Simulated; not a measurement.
# GaC3O3, a composed functional: a self-consistent calculation at fixed positions

Program: an electronic-structure code (development build), plane waves with its own PAW datasets. The system is an isolated atom, molecule or cluster in a periodic box.

## Input

Lengths are in Å, energies in eV and positions fractional. Keys for the starting density, mixing and convergence are left out.

```yaml
crystal:
  lattice:
    - [12.730652, 0.0, 0.0]
    - [0.0, 9.677574, 0.0]
    - [0.0, 0.0, 12.623032]
  atoms:
    - { symbol: Ga, position: [0.499402136, 0.419410331, 0.520919512] }
    - { symbol: C, position: [0.54351565, 0.520343448, 0.393609263] }
    - { symbol: O, position: [0.567566761, 0.583079807, 0.319271838] }
    - { symbol: C, position: [0.389567117, 0.520760471, 0.588165034] }
    - { symbol: O, position: [0.316572856, 0.583554832, 0.613763333] }
    - { symbol: C, position: [0.616466835, 0.41871261, 0.622265947] }
    - { symbol: O, position: [0.683427144, 0.416445168, 0.680728162] }
kpoints:
  mp_grid: { grid: [1, 1, 1], shift: [0.0, 0.0, 0.0] }
magnetization:
  spin_polarized: false
scf:
  occupations: { method: fermi_dirac }
  lower_state_search: "off"
hamiltonian:
  pseudopotentials: { kind: paw }
  xc: { exchange: b88, correlation: lda }
basis:
  ecutwfc: 420
```

## Result

- Free energy: -6321.1666 eV per cell, -903.0238 eV per atom (its zero depends on the PAW datasets)
- Energy extrapolated to zero smearing: -6321.0573 eV per cell
- Valence electrons: 43
- k-points at the start of the run: 1
- Spin: not polarised

Electrons near each atom are the smooth valence density's integral over a sphere (radii in Å: Ga 1.40, C 1.06, O 0.95). The spheres may overlap, only waves up to 11 Å⁻¹ are summed, and the values aren't ionic charges.

| Atom | Electrons |
|---|---|
| Ga 1 | 12.56 |
| C 2 | 4.77 |
| O 3 | 5.96 |
| C 4 | 4.82 |
| O 5 | 5.96 |
| C 6 | 4.93 |
| O 7 | 6.01 |

Long-wave Fourier components of the smooth valence density, as its integral over the cell times exp(-iG·r), in electrons:

| h k l | d, Å | Re | Im |
|---|---|---|---|
| 1 0 0 | 12.731 | -32.3 | 3.48 |
| 0 0 1 | 12.623 | -31.0 | 7.81 |
| 0 1 0 | 9.678 | -36.6 | -3.94 |
| 1 0 1 | 8.964 | 25.4 | -1.31 |
| 1 0 -1 | 8.964 | 23.3 | 1.97 |
| 1 1 0 | 7.704 | 32.9 | 1.02 |
| 1 -1 0 | 7.704 | 22.2 | -6.55 |
| 0 1 1 | 7.680 | 31.7 | -2.28 |
| 0 1 -1 | 7.680 | 21.1 | 10.7 |
| 1 1 1 | 6.576 | -29.7 | 2.45 |
| 1 1 -1 | 6.576 | -18.9 | -12.4 |
| 1 -1 1 | 6.576 | -14.1 | -0.66 |
| 1 -1 -1 | 6.576 | -20.6 | 8.98 |
| 2 0 0 | 6.365 | 11.9 | -5.89 |

This state isn't known to be the ground state.
